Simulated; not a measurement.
# PbCl3Cs, PBE with spin-orbit coupling: a self-consistent calculation at fixed positions

Program: an electronic-structure code (development build), plane waves with its own PAW datasets. The cell matches entry 1530110 of the Crystallography Open Database, at 0.971 times its volume per atom.

## Input

Lengths are in Å, energies in eV and positions fractional. Keys for the starting density, mixing and convergence are left out.

```yaml
crystal:
  lattice:
    - [5.550511, 0.0, 0.0]
    - [0.0, 5.550511, 0.0]
    - [0.0, 0.0, 5.550511]
  atoms:
    - { symbol: Pb, position: [0.5, 0.5, 0.5] }
    - { symbol: Cl, position: [0.0, 0.5, 0.5] }
    - { symbol: Cl, position: [0.5, 0.0, 0.5] }
    - { symbol: Cl, position: [0.5, 0.5, 0.0] }
    - { symbol: Cs, position: [0.0, 0.0, 0.0] }
kpoints:
  mp_grid: { grid: [3, 3, 3], shift: [0.5, 0.5, 0.5] }
magnetization:
  noncollinear: true
  spin_orbit: true
scf:
  occupations: { method: fermi_dirac }
hamiltonian:
  pseudopotentials: { kind: paw_fr }
  xc: pbe
basis:
  ecutwfc: 420
```

## Result

- Free energy: -20865.7814 eV per cell, -4173.1563 eV per atom (its zero depends on the PAW datasets)
- Energy extrapolated to zero smearing: -20865.7797 eV per cell
- Valence electrons: 44
- k-points at the start of the run: 4
- Spin: spinor wavefunctions, with every site's spin moment under 0.01 μB

Electrons near each atom are the smooth valence density's integral over a sphere (radii in Å: Pb 1.40, Cl 1.28, Cs 1.40). The spheres may overlap, only waves up to 11 Å⁻¹ are summed, and the values aren't ionic charges.

| Atom | Electrons |
|---|---|
| Pb 1 | 11.90 |
| Cl 2 | 6.22 |
| Cl 3 | 6.22 |
| Cl 4 | 6.22 |
| Cs 5 | 6.67 |

Long-wave Fourier components of the smooth valence density, as its integral over the cell times exp(-iG·r), in electrons:

| h k l | d, Å | Re | Im |
|---|---|---|---|
| 0 0 1 | 5.551 | -10.8 | 0.00 |
| 0 1 0 | 5.551 | -10.8 | 0.00 |
| 1 0 0 | 5.551 | -10.8 | 0.00 |
| 0 1 1 | 3.925 | 9.06 | 0.00 |
| 0 1 -1 | 3.925 | 9.06 | 0.00 |
| 1 0 1 | 3.925 | 9.06 | 0.00 |
| 1 0 -1 | 3.925 | 9.06 | 0.00 |
| 1 1 0 | 3.925 | 9.06 | 0.00 |
| 1 -1 0 | 3.925 | 9.06 | 0.00 |
| 1 1 1 | 3.205 | 7.05 | 0.00 |
| 1 1 -1 | 3.205 | 7.05 | 0.00 |
| 1 -1 1 | 3.205 | 7.05 | 0.00 |
| 1 -1 -1 | 3.205 | 7.05 | 0.00 |
| 0 0 2 | 2.775 | 18.8 | 0.00 |

This state isn't known to be the ground state.
